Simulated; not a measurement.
# TiS, PBEsol: a self-consistent calculation at fixed positions

Program: an electronic-structure code (development build), plane waves with its own PAW datasets. The cell is a known structure type with other elements put in, at an estimated volume. It was generated, and needn't be a real material.

## Input

Lengths are in Å, energies in eV and positions fractional. Keys for the starting density, mixing and convergence are left out.

```yaml
crystal:
  lattice:
    - [0.0, 2.70196737, 2.70196737]
    - [2.70196737, 0.0, 2.70196737]
    - [2.70196737, 2.70196737, 0.0]
  atoms:
    - { symbol: Ti, position: [0.0, 0.0, 0.0], spin: 2.0 }
    - { symbol: S, position: [0.5, 0.5, 0.5] }
kpoints:
  mp_grid: { grid: [6, 6, 6], shift: [0.0, 0.0, 0.0] }
magnetization:
  spin_polarized: true
scf:
  occupations: { method: fermi_dirac, width: 0.0913 }
hamiltonian:
  pseudopotentials: { kind: paw }
  xc: pbesol
basis:
  ecutwfc: 420
```

## Result

- Free energy: -3360.6471 eV per cell, -1680.3235 eV per atom (its zero depends on the PAW datasets)
- Energy extrapolated to zero smearing: -3360.6044 eV per cell
- Valence electrons: 18
- k-points at the start of the run: 16
- Spin: collinear
- Total spin moment of the cell: about 1.1 μB

Electrons near each atom are the smooth valence density's integral over a sphere (radii in Å: Ti 1.40, S 1.32). The spheres may overlap, only waves up to 11 Å⁻¹ are summed, and the values aren't ionic charges. The spin moments are the program's own, from other spheres that don't overlap.

| Atom | Electrons | Spin moment, μB |
|---|---|---|
| Ti 1 | 10.59 | 0.92 |
| S 2 | 5.34 | -0.01 |

Long-wave Fourier components of the smooth valence density, as the integral over the cell of the density times exp(-iG·r), in electrons:

| h k l | d, Å | Re | Im |
|---|---|---|---|
| 0 1 0 | 3.120 | 4.68 | 0.00 |
| 1 0 0 | 3.120 | 4.68 | 0.00 |
| 0 0 1 | 3.120 | 4.68 | 0.00 |
| 1 1 1 | 3.120 | 4.68 | 0.00 |
| 0 1 1 | 2.702 | 8.76 | 0.00 |
| 1 0 1 | 2.702 | 8.76 | 0.00 |
| 1 1 0 | 2.702 | 8.76 | 0.00 |
| 1 -1 0 | 1.911 | 5.21 | 0.00 |
| 0 1 -1 | 1.911 | 5.21 | 0.00 |
| 1 0 -1 | 1.911 | 5.21 | 0.00 |
| 1 1 2 | 1.911 | 5.21 | 0.00 |
| 1 2 1 | 1.911 | 5.21 | 0.00 |
| 2 1 1 | 1.911 | 5.21 | 0.00 |
| 1 -1 1 | 1.629 | 3.46 | 0.00 |

This state isn't known to be the ground state.
